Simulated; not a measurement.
# K4O6Pb4, a composed functional: a self-consistent calculation at fixed positions

Program: an electronic-structure code (development build), plane waves with its own PAW datasets. The cell matches entry 1527769 of the Crystallography Open Database, at 0.974 times its volume per atom.

## Input

Lengths are in Å, energies in eV and positions fractional. Keys for the starting density, mixing and convergence are left out.

```yaml
crystal:
  lattice:
    - [-4.17293287, 4.17293287, 4.17293287]
    - [4.17293287, -4.17293287, 4.17293287]
    - [4.17293287, 4.17293287, -4.17293287]
  atoms:
    - { symbol: K, position: [0.0464, 0.0464, 0.0464] }
    - { symbol: K, position: [0.5, 0.0, 0.4536] }
    - { symbol: K, position: [0.4536, 0.5, 0.0] }
    - { symbol: K, position: [0.0, 0.4536, 0.5] }
    - { symbol: O, position: [0.25, 0.5387, 0.2887] }
    - { symbol: O, position: [0.75, 0.9613, 0.2113] }
    - { symbol: O, position: [0.2887, 0.25, 0.5387] }
    - { symbol: O, position: [0.2113, 0.75, 0.9613] }
    - { symbol: O, position: [0.5387, 0.2887, 0.25] }
    - { symbol: O, position: [0.9613, 0.2113, 0.75] }
    - { symbol: Pb, position: [0.5124, 0.5124, 0.5124] }
    - { symbol: Pb, position: [0.5, 0.0, 0.9876] }
    - { symbol: Pb, position: [0.9876, 0.5, 0.0] }
    - { symbol: Pb, position: [0.0, 0.9876, 0.5] }
kpoints:
  mp_grid: { grid: [3, 3, 3], shift: [0.0, 0.0, 0.0] }
magnetization:
  spin_polarized: false
scf:
  occupations: { method: fermi_dirac, width: 0.1385 }
  lower_state_search: "off"
hamiltonian:
  pseudopotentials: { kind: paw }
  xc:
    exchange: { pbe: { weight: 1.0, kappa: 0.617, mu: 0.1062 } }
    correlation: pbe
basis:
  ecutwfc: 420
```

## Result

- Free energy: -56197.1699 eV per cell, -4014.0836 eV per atom (its zero depends on the PAW datasets)
- Energy extrapolated to zero smearing: -56197.1693 eV per cell
- Valence electrons: 128
- k-points at the start of the run: 4
- Spin: not polarised

Electrons near each atom are the smooth valence density's integral over a sphere (radii in Å: K 1.40, O 0.95, Pb 1.40). The spheres may overlap, only waves up to 11 Å⁻¹ are summed, and the values aren't ionic charges.

| Atom | Electrons |
|---|---|
| K 1 | 7.88 |
| K 2 | 7.88 |
| K 3 | 7.88 |
| K 4 | 7.88 |
| O 5 | 5.61 |
| O 6 | 5.61 |
| O 7 | 5.61 |
| O 8 | 5.61 |
| O 9 | 5.61 |
| O 10 | 5.61 |
| Pb 11 | 12.16 |
| Pb 12 | 12.16 |
| Pb 13 | 12.16 |
| Pb 14 | 12.16 |

Long-wave Fourier components of the smooth valence density, as its integral over the cell times exp(-iG·r), in electrons:

| h k l | d, Å | Re | Im |
|---|---|---|---|
| 0 0 1 | 5.901 | 0.00 | -10.8 |
| 0 1 0 | 5.901 | 0.00 | -10.8 |
| 0 1 -1 | 5.901 | 0.00 | 10.8 |
| 1 0 0 | 5.901 | 0.00 | -10.8 |
| 1 0 -1 | 5.901 | 0.00 | -10.8 |
| 1 -1 0 | 5.901 | 0.00 | 10.8 |
| 1 1 -1 | 4.173 | -23.6 | 0.00 |
| 1 -1 1 | 4.173 | -23.6 | 0.00 |
| 1 -1 -1 | 4.173 | -23.6 | 0.00 |
| 0 1 1 | 3.407 | 3.44 | 7.35 |
| 0 1 -2 | 3.407 | 3.44 | 7.35 |
| 0 2 -1 | 3.407 | -3.44 | 7.35 |
| 1 0 1 | 3.407 | 3.44 | 7.35 |
| 1 0 -2 | 3.407 | -3.44 | -7.35 |

This state isn't known to be the ground state.
